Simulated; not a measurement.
# AsRhMn, HSE06: a self-consistent calculation at fixed positions

Program: an electronic-structure code (development build), plane waves with its own PAW datasets. The cell is a known structure type with other elements put in, at an estimated volume. It was generated, and needn't be a real material.

## Input

Lengths are in Å, energies in eV and positions fractional. Keys for the starting density, mixing and convergence are left out.

```yaml
crystal:
  lattice:
    - [0.0, 2.932898, 2.932898]
    - [2.932898, 0.0, 2.932898]
    - [2.932898, 2.932898, 0.0]
  atoms:
    - { symbol: As, position: [0.0, 0.0, 0.0] }
    - { symbol: Rh, position: [0.25, 0.25, 0.25] }
    - { symbol: Mn, position: [0.5, 0.5, 0.5] }
kpoints:
  mp_grid: { grid: [3, 3, 3], shift: [0, 0, 0] }
magnetization:
  spin_polarized: false
scf:
  occupations: { method: methfessel_paxton, width: 0.1553 }
hamiltonian:
  pseudopotentials: { kind: paw }
  xc: hse06
basis:
  ecutwfc: 420
```

## Result

The hybrid ran on the mesh above. Its free energy and density were then corrected to a 5×5×5 mesh, by adding the change that a PBE run showed between the two meshes.

- Free energy: -15157.6092 eV per cell, -5052.5364 eV per atom (its zero depends on the PAW datasets)
- Valence electrons: 47
- k-points at the start of the run: 4
- Spin: not polarised

Electrons near each atom are the smooth valence density's integral over a sphere (radii in Å: As 1.40, Rh 1.40, Mn 1.40). The spheres may overlap, only waves up to 11 Å⁻¹ are summed, and the values aren't ionic charges.

| Atom | Electrons |
|---|---|
| As 1 | 14.17 |
| Rh 2 | 16.61 |
| Mn 3 | 14.37 |

Long-wave Fourier components of the smooth valence density, as the integral over the cell of the density times exp(-iG·r), in electrons:

| h k l | d, Å | Re | Im |
|---|---|---|---|
| 0 0 1 | 3.387 | -0.31 | -11.8 |
| 0 1 0 | 3.387 | -0.31 | -11.8 |
| 1 0 0 | 3.387 | -0.31 | -11.8 |
| 1 1 1 | 3.387 | -0.31 | 11.8 |
| 0 1 1 | 2.933 | 9.57 | 0.00 |
| 1 0 1 | 2.933 | 9.57 | 0.00 |
| 1 1 0 | 2.933 | 9.57 | 0.00 |
| 1 2 1 | 2.074 | 22.1 | 0.00 |
| 2 1 1 | 2.074 | 22.1 | 0.00 |
| 0 1 -1 | 2.074 | 22.1 | 0.00 |
| 1 0 -1 | 2.074 | 22.1 | 0.00 |
| 1 1 2 | 2.074 | 22.1 | 0.00 |
| 1 -1 0 | 2.074 | 22.1 | 0.00 |
| 0 1 2 | 1.769 | -0.33 | 5.26 |

A later search on this cell and these settings reached a state 90 meV per atom lower, so the state above isn't the ground state. Spin polarisation was switched off, and a magnetic state may lie much lower.
